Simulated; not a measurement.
# K4Cs3Cl, a composed functional: a self-consistent calculation at fixed positions

Program: an electronic-structure code (development build), plane waves with its own PAW datasets. The cell is a known structure type with other elements put in, at an estimated volume. It was generated, and needn't be a real material.

## Input

Lengths are in Å, energies in eV and positions fractional. Keys for the starting density, mixing and convergence are left out.

```yaml
crystal:
  lattice:
    - [6.994624, 0.0, 0.0]
    - [0.0, 6.994624, 0.0]
    - [0.0, 0.0, 6.994624]
  atoms:
    - { symbol: K, position: [0.0, 0.0, 0.0] }
    - { symbol: K, position: [0.5, 0.5, 0.0] }
    - { symbol: K, position: [0.5, 0.0, 0.5] }
    - { symbol: K, position: [0.0, 0.5, 0.5] }
    - { symbol: Cs, position: [0.0, 0.5, 0.0] }
    - { symbol: Cs, position: [0.0, 0.0, 0.5] }
    - { symbol: Cs, position: [0.5, 0.0, 0.0] }
    - { symbol: Cl, position: [0.5, 0.5, 0.5] }
kpoints:
  mp_grid: { grid: [2, 2, 2], shift: [0, 0, 0] }
magnetization:
  spin_polarized: false
scf:
  occupations: { method: fermi_dirac }
hamiltonian:
  pseudopotentials: { kind: paw }
  xc:
    exchange: pbe
    correlation: pbe
    exx: { coeff: 0.197, omega: 0.182 }
basis:
  ecutwfc: 420
```

## Result

The hybrid ran on the mesh above. Its free energy and density were then corrected to a 3×3×3 mesh, by adding the change that a PBE run showed between the two meshes.

- Free energy: -24255.3008 eV per cell, -3031.9126 eV per atom (its zero depends on the PAW datasets)
- Valence electrons: 70
- k-points at the start of the run: 4
- Spin: not polarised

Electrons near each atom are the smooth valence density's integral over a sphere (radii in Å: K 1.40, Cs 1.40, Cl 1.28). The spheres may overlap, only waves up to 11 Å⁻¹ are summed, and the values aren't ionic charges.

| Atom | Electrons |
|---|---|
| K 1 | 7.90 |
| K 2 | 7.85 |
| K 3 | 7.85 |
| K 4 | 7.85 |
| Cs 5 | 6.71 |
| Cs 6 | 6.71 |
| Cs 7 | 6.71 |
| Cl 8 | 6.17 |

Long-wave Fourier components of the smooth valence density, as its integral over the cell times exp(-iG·r), in electrons:

| h k l | d, Å | Re | Im |
|---|---|---|---|
| 0 0 1 | 6.995 | 0.85 | 0.00 |
| 0 1 0 | 6.995 | 0.85 | 0.00 |
| 1 0 0 | 6.995 | 0.85 | 0.00 |
| 1 1 1 | 4.038 | 5.86 | 0.00 |
| 1 1 -1 | 4.038 | 5.86 | 0.00 |
| 1 -1 1 | 4.038 | 5.86 | 0.00 |
| 1 -1 -1 | 4.038 | 5.86 | 0.00 |
| 0 0 2 | 3.497 | 38.2 | 0.00 |
| 0 2 0 | 3.497 | 38.2 | 0.00 |
| 2 0 0 | 3.497 | 38.2 | 0.00 |
| 0 1 2 | 3.128 | -0.70 | 0.00 |
| 0 1 -2 | 3.128 | -0.70 | 0.00 |
| 0 2 1 | 3.128 | -0.70 | 0.00 |
| 0 2 -1 | 3.128 | -0.70 | 0.00 |

This state isn't known to be the ground state.
